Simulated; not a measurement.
# Rb, PBEsol: a self-consistent calculation at fixed positions

Program: an electronic-structure code (development build), plane waves with its own PAW datasets. The cell is a known structure type with other elements put in, then strained and with its atoms displaced. It was generated, and needn't be a real material.

## Input

Lengths are in Å, energies in eV and positions fractional. Keys for the starting density, mixing and convergence are left out.

```yaml
crystal:
  lattice:
    - [-0.005507, 2.796307, 2.790629]
    - [2.793307, -0.006595, 2.791717]
    - [2.782823, 2.78691, 0.003889]
  atoms:
    - { symbol: Rb, position: [0.029999, 0.978748, 0.976033] }
kpoints:
  mp_grid: { grid: [6, 6, 6], shift: [0.0, 0.0, 0.0] }
magnetization:
  spin_polarized: false
scf:
  occupations: { method: fermi_dirac, width: 0.0112 }
  lower_state_search: "off"
hamiltonian:
  pseudopotentials: { kind: paw }
  xc: pbesol
basis:
  ecutwfc: 420
```

## Result

- Free energy: -3216.4201 eV per cell, -3216.4201 eV per atom (its zero depends on the PAW datasets)
- Energy extrapolated to zero smearing: -3216.4188 eV per cell
- Valence electrons: 9
- k-points at the start of the run: 112
- Spin: not polarised

Electrons near each atom are the smooth valence density's integral over a sphere (radii in Å: Rb 1.40). The spheres may overlap, only waves up to 11 Å⁻¹ are summed, and the values aren't ionic charges.

| Atom | Electrons |
|---|---|
| Rb 1 | 7.49 |

Long-wave Fourier components of the smooth valence density, as its integral over the cell times exp(-iG·r), in electrons:

| h k l | d, Å | Re | Im |
|---|---|---|---|
| 0 1 0 | 3.231 | 4.45 | 0.60 |
| 1 0 0 | 3.229 | 4.41 | -0.84 |
| 1 1 1 | 3.220 | 4.45 | 0.43 |
| 0 0 1 | 3.214 | 4.41 | 0.67 |
| 1 0 1 | 2.795 | 3.76 | -0.14 |
| 0 1 1 | 2.791 | 3.61 | 1.05 |
| 1 1 0 | 2.789 | 3.75 | -0.21 |
| 1 -1 0 | 1.980 | 1.70 | -0.57 |
| 2 1 1 | 1.975 | 1.77 | -0.17 |
| 1 2 1 | 1.975 | 1.73 | 0.40 |
| 0 1 -1 | 1.973 | 1.77 | -0.03 |
| 1 0 -1 | 1.971 | 1.66 | -0.59 |
| 1 1 2 | 1.969 | 1.71 | 0.43 |
| 2 0 1 | 1.688 | 0.93 | -0.21 |

This state isn't known to be the ground state.
